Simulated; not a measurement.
# Yb6Sn10, PBE: a self-consistent calculation at fixed positions

Program: an electronic-structure code (development build), plane waves with its own PAW datasets. The cell is strained, with displaced atoms. It was generated, and needn't be a real material.

## Input

Lengths are in Å, energies in eV and positions fractional. Keys for the starting density, mixing and convergence are left out.

```yaml
crystal:
  lattice:
    - [4.959596, 3.801484, 0.15487]
    - [5.163591, -4.05607, 0.163765]
    - [-0.324324, 0.011299, -9.985348]
  atoms:
    - { symbol: Yb, position: [0.127608, 0.902256, 0.744254] }
    - { symbol: Yb, position: [0.865499, 0.145571, 0.247919] }
    - { symbol: Yb, position: [0.299205, 0.279264, 0.996641] }
    - { symbol: Yb, position: [0.704479, 0.695715, 0.495417] }
    - { symbol: Yb, position: [0.704972, 0.700812, 0.000572] }
    - { symbol: Yb, position: [0.288517, 0.301596, 0.501261] }
    - { symbol: Sn, position: [0.012506, 0.428186, 0.755222] }
    - { symbol: Sn, position: [0.99887, 0.585822, 0.250377] }
    - { symbol: Sn, position: [0.439123, 0.006154, 0.254021] }
    - { symbol: Sn, position: [0.571364, 0.008511, 0.750561] }
    - { symbol: Sn, position: [0.813702, 0.201592, 0.540231] }
    - { symbol: Sn, position: [0.202324, 0.803359, 0.044423] }
    - { symbol: Sn, position: [0.193975, 0.814471, 0.45373] }
    - { symbol: Sn, position: [0.796559, 0.196404, 0.952541] }
    - { symbol: Sn, position: [0.519794, 0.480625, 0.751614] }
    - { symbol: Sn, position: [0.456653, 0.547543, 0.251069] }
kpoints:
  mp_grid: { grid: [3, 3, 2], shift: [0.5, 0.5, 0.5] }
magnetization:
  spin_polarized: false
scf:
  occupations: { method: fermi_dirac }
  lower_state_search: "off"
hamiltonian:
  pseudopotentials: { kind: paw }
  xc: pbe
basis:
  ecutwfc: 420
```

## Result

- Free energy: -143019.3199 eV per cell, -8938.7075 eV per atom (its zero depends on the PAW datasets)
- Energy extrapolated to zero smearing: -143019.0625 eV per cell
- Valence electrons: 284
- k-points at the start of the run: 9
- Spin: not polarised

Electrons near each atom are the smooth valence density's integral over a sphere (radii in Å: Yb 1.40, Sn 1.40). The spheres may overlap, only waves up to 11 Å⁻¹ are summed, and the values aren't ionic charges.

| Atom | Electrons |
|---|---|
| Yb 1 | 22.12 |
| Yb 2 | 22.11 |
| Yb 3 | 22.09 |
| Yb 4 | 22.08 |
| Yb 5 | 22.08 |
| Yb 6 | 22.07 |
| Sn 7 | 12.35 |
| Sn 8 | 12.40 |
| Sn 9 | 12.36 |
| Sn 10 | 12.37 |
| Sn 11 | 12.38 |
| Sn 12 | 12.36 |
| Sn 13 | 12.40 |
| Sn 14 | 12.40 |
| Sn 15 | 12.36 |
| Sn 16 | 12.44 |

Long-wave Fourier components of the smooth valence density, as its integral over the cell times exp(-iG·r), in electrons:

| h k l | d, Å | Re | Im |
|---|---|---|---|
| 0 0 1 | 9.970 | -0.48 | -0.33 |
| 0 1 0 | 6.356 | 1.91 | -3.98 |
| 1 0 0 | 6.050 | -0.20 | -1.49 |
| 0 1 -1 | 5.460 | 1.41 | -3.96 |
| 0 1 1 | 5.265 | 2.47 | 2.33 |
| 1 0 -1 | 5.262 | -9.81 | 0.70 |
| 1 0 1 | 5.086 | 4.31 | 1.94 |
| 1 1 0 | 5.049 | -1.56 | -6.73 |
| 0 0 2 | 4.985 | 11.5 | 2.46 |
| 1 1 -1 | 4.625 | -3.56 | 1.59 |
| 1 1 1 | 4.393 | 0.16 | 0.48 |
| 0 1 -2 | 4.001 | -20.9 | 2.72 |
| 1 -1 0 | 3.925 | 26.0 | -0.33 |
| 1 0 -2 | 3.922 | -15.7 | 2.72 |

This state isn't known to be the ground state.
